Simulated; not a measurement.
# Sr3Ga12, PBE: a self-consistent calculation at fixed positions

Program: an electronic-structure code (development build), plane waves with its own PAW datasets. The cell is a slab in vacuum. It was generated, and needn't be a real material.

## Input

Lengths are in Å, energies in eV and positions fractional. Keys for the starting density, mixing and convergence are left out.

```yaml
crystal:
  lattice:
    - [8.532639, 0.0, 0.0]
    - [1.157128, -4.123897, 0.0]
    - [0.0, 0.0, 21.367567]
  atoms:
    - { symbol: Sr, position: [0.859411, 0.060178, 0.062198] }
    - { symbol: Sr, position: [0.356094, 0.221169, 0.195671] }
    - { symbol: Sr, position: [0.979674, 0.437029, 0.314535] }
    - { symbol: Ga, position: [0.091278, 0.403763, 0.026732] }
    - { symbol: Ga, position: [0.663929, 0.546064, 0.184082] }
    - { symbol: Ga, position: [0.28193, 0.782329, 0.298792] }
    - { symbol: Ga, position: [0.508383, 0.724444, 0.084326] }
    - { symbol: Ga, position: [0.080031, 0.898822, 0.218729] }
    - { symbol: Ga, position: [0.65813, 0.121699, 0.340718] }
    - { symbol: Ga, position: [0.207494, 0.911792, 0.101139] }
    - { symbol: Ga, position: [0.797989, 0.156493, 0.233634] }
    - { symbol: Ga, position: [0.369109, 0.317599, 0.370857] }
    - { symbol: Ga, position: [0.380313, 0.256331, 0.038661] }
    - { symbol: Ga, position: [0.980776, 0.49146, 0.161883] }
    - { symbol: Ga, position: [0.581537, 0.693728, 0.313994] }
kpoints:
  mp_grid: { grid: [3, 5, 1], shift: [0.0, 0.0, 0.0] }
magnetization:
  spin_polarized: false
scf:
  occupations: { method: fermi_dirac }
  lower_state_search: "off"
hamiltonian:
  pseudopotentials: { kind: paw }
  xc: pbe
basis:
  ecutwfc: 420
```

## Result

- Free energy: -56027.7126 eV per cell, -3735.1808 eV per atom (its zero depends on the PAW datasets)
- Energy extrapolated to zero smearing: -56027.6067 eV per cell
- Valence electrons: 186
- k-points at the start of the run: 8
- Spin: not polarised

Electrons near each atom are the smooth valence density's integral over a sphere (radii in Å: Sr 1.40, Ga 1.40). The spheres may overlap, only waves up to 11 Å⁻¹ are summed, and the values aren't ionic charges.

| Atom | Electrons |
|---|---|
| Sr 1 | 8.09 |
| Sr 2 | 8.16 |
| Sr 3 | 8.11 |
| Ga 4 | 12.05 |
| Ga 5 | 12.40 |
| Ga 6 | 12.22 |
| Ga 7 | 12.15 |
| Ga 8 | 12.41 |
| Ga 9 | 12.34 |
| Ga 10 | 12.17 |
| Ga 11 | 12.55 |
| Ga 12 | 11.93 |
| Ga 13 | 12.06 |
| Ga 14 | 12.10 |
| Ga 15 | 12.28 |

Long-wave Fourier components of the smooth valence density, as its integral over the cell times exp(-iG·r), in electrons:

| h k l | d, Å | Re | Im |
|---|---|---|---|
| 0 0 1 | 21.368 | 46.2 | -134 |
| 0 0 2 | 10.684 | -37.0 | -26.3 |
| 1 0 0 | 8.215 | -6.86 | -12.3 |
| 1 0 1 | 7.668 | 14.2 | -8.31 |
| 1 0 -1 | 7.668 | 13.7 | -18.0 |
| 0 0 3 | 7.122 | 27.3 | -11.2 |
| 1 0 2 | 6.513 | -8.69 | -39.3 |
| 1 0 -2 | 6.513 | 2.42 | 0.85 |
| 1 0 3 | 5.382 | -39.3 | 4.00 |
| 1 0 -3 | 5.382 | -3.28 | -25.9 |
| 0 0 4 | 5.342 | -3.38 | -39.1 |
| 1 0 4 | 4.478 | 6.11 | 21.9 |
| 1 0 -4 | 4.478 | 32.7 | -20.4 |
| 0 0 5 | 4.274 | -0.79 | -2.39 |

This state isn't known to be the ground state.
